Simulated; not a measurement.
# Pt6Gd2, PBE: a self-consistent calculation at fixed positions

Program: an electronic-structure code (development build), plane waves with its own PAW datasets. The cell matches entry 1523412 of the Crystallography Open Database, at 1.042 times its volume per atom.

## Input

Lengths are in Å, energies in eV and positions fractional. Keys for the starting density, mixing and convergence are left out.

```yaml
crystal:
  lattice:
    - [4.14702369, 4.14702369, 0.0]
    - [4.14702369, -4.14702369, 0.0]
    - [0.0, 0.0, 4.14702369]
  atoms:
    - { symbol: Pt, position: [0.25, 0.75, 0.5], spin: 0.0 }
    - { symbol: Pt, position: [0.75, 0.25, 0.5], spin: 0.0 }
    - { symbol: Pt, position: [0.25, 0.25, 0.5], spin: 0.0 }
    - { symbol: Pt, position: [0.75, 0.75, 0.5], spin: 0.0 }
    - { symbol: Pt, position: [0.0, 0.5, 0.0], spin: 0.0 }
    - { symbol: Pt, position: [0.5, 0.0, 0.0], spin: 0.0 }
    - { symbol: Gd, position: [0.0, 0.0, 0.0], spin: 7.0 }
    - { symbol: Gd, position: [0.5, 0.5, 0.0], spin: -7.0 }
kpoints:
  mp_grid: { grid: [3, 3, 4], shift: [0.0, 0.0, 0.5] }
magnetization:
  spin_polarized: true
scf:
  occupations: { method: fermi_dirac }
hamiltonian:
  pseudopotentials: { kind: paw }
  xc: pbe
basis:
  ecutwfc: 420
```

## Result

- Free energy: -93810.3733 eV per cell, -11726.2967 eV per atom (its zero depends on the PAW datasets)
- Energy extrapolated to zero smearing: -93810.3025 eV per cell
- Valence electrons: 144
- k-points at the start of the run: 6
- Spin: collinear
- Total spin moment of the cell: about 0.0 μB

Electrons near each atom are the smooth valence density's integral over a sphere (radii in Å: Pt 1.40, Gd 1.40). The spheres may overlap, only waves up to 11 Å⁻¹ are summed, and the values aren't ionic charges. The spin moments are the program's own, from other spheres that don't overlap.

| Atom | Electrons | Spin moment, μB |
|---|---|---|
| Pt 1 | 16.96 | 0.00 |
| Pt 2 | 16.96 | 0.00 |
| Pt 3 | 16.96 | 0.00 |
| Pt 4 | 16.96 | 0.00 |
| Pt 5 | 16.96 | 0.00 |
| Pt 6 | 16.96 | 0.00 |
| Gd 7 | 15.95 | 6.93 |
| Gd 8 | 15.95 | -6.93 |

Long-wave Fourier components of the smooth valence density, as its integral over the cell times exp(-iG·r), in electrons:

| h k l | d, Å | Re | Im |
|---|---|---|---|
| 0 0 1 | 4.147 | -1.13 | 0.00 |
| 1 1 0 | 4.147 | -1.17 | 0.00 |
| 1 -1 0 | 4.147 | -1.17 | 0.00 |
| 0 2 0 | 2.932 | -0.83 | 0.00 |
| 1 1 1 | 2.932 | -0.83 | 0.00 |
| 1 1 -1 | 2.932 | -0.83 | 0.00 |
| 1 -1 1 | 2.932 | -0.83 | 0.00 |
| 1 -1 -1 | 2.932 | -0.83 | 0.00 |
| 2 0 0 | 2.932 | -0.83 | 0.00 |
| 0 2 1 | 2.394 | 66.9 | 0.00 |
| 0 2 -1 | 2.394 | 66.9 | 0.00 |
| 2 0 1 | 2.394 | 66.9 | 0.00 |
| 2 0 -1 | 2.394 | 66.9 | 0.00 |
| 0 0 2 | 2.074 | 54.3 | 0.00 |

This state isn't known to be the ground state.
